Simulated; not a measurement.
# SnAuLu, PBE: a self-consistent calculation at fixed positions

Program: an electronic-structure code (development build), plane waves with its own PAW datasets. The cell is a known structure type with other elements put in, then strained and with its atoms displaced. It was generated, and needn't be a real material.

## Input

Lengths are in Å, energies in eV and positions fractional. Keys for the starting density, mixing and convergence are left out.

```yaml
crystal:
  lattice:
    - [0.046689, 3.142424, 3.228515]
    - [3.24799, -0.077408, 3.352613]
    - [3.235143, 3.253674, -0.064561]
  atoms:
    - { symbol: Sn, position: [0.990979, 0.010968, 0.064454] }
    - { symbol: Au, position: [0.273127, 0.293251, 0.161527] }
    - { symbol: Lu, position: [0.449544, 0.526571, 0.50229] }
kpoints:
  mp_grid: { grid: [5, 5, 5], shift: [0.0, 0.0, 0.0] }
magnetization:
  spin_polarized: false
scf:
  occupations: { method: fermi_dirac }
  lower_state_search: "off"
hamiltonian:
  pseudopotentials: { kind: paw }
  xc: pbe
basis:
  ecutwfc: 420
```

## Result

- Free energy: -33907.0718 eV per cell, -11302.3573 eV per atom (its zero depends on the PAW datasets)
- Energy extrapolated to zero smearing: -33907.0635 eV per cell
- Valence electrons: 58
- k-points at the start of the run: 63
- Spin: not polarised

Electrons near each atom are the smooth valence density's integral over a sphere (radii in Å: Sn 1.40, Au 1.40, Lu 1.40). The spheres may overlap, only waves up to 11 Å⁻¹ are summed, and the values aren't ionic charges.

| Atom | Electrons |
|---|---|
| Sn 1 | 12.51 |
| Au 2 | 18.21 |
| Lu 3 | 23.02 |

Long-wave Fourier components of the smooth valence density, as the integral over the cell of the density times exp(-iG·r), in electrons:

| h k l | d, Å | Re | Im |
|---|---|---|---|
| 0 1 0 | 3.842 | -13.1 | -10.9 |
| 0 0 1 | 3.823 | -3.00 | -15.4 |
| 1 1 1 | 3.726 | -12.1 | 7.11 |
| 1 0 0 | 3.655 | -10.5 | -18.8 |
| 1 1 0 | 3.318 | 15.2 | 7.76 |
| 1 0 1 | 3.233 | 13.8 | -2.61 |
| 0 1 1 | 3.218 | 13.4 | -10.6 |
| 0 1 -1 | 2.385 | 26.7 | -6.80 |
| 1 2 1 | 2.332 | 28.7 | -4.56 |
| 1 1 2 | 2.293 | 24.8 | 2.74 |
| 1 0 -1 | 2.289 | 25.5 | 1.83 |
| 1 -1 0 | 2.268 | 27.0 | 8.41 |
| 2 1 1 | 2.252 | 26.7 | 3.97 |
| 1 2 0 | 2.032 | -2.94 | 5.24 |

This state isn't known to be the ground state.
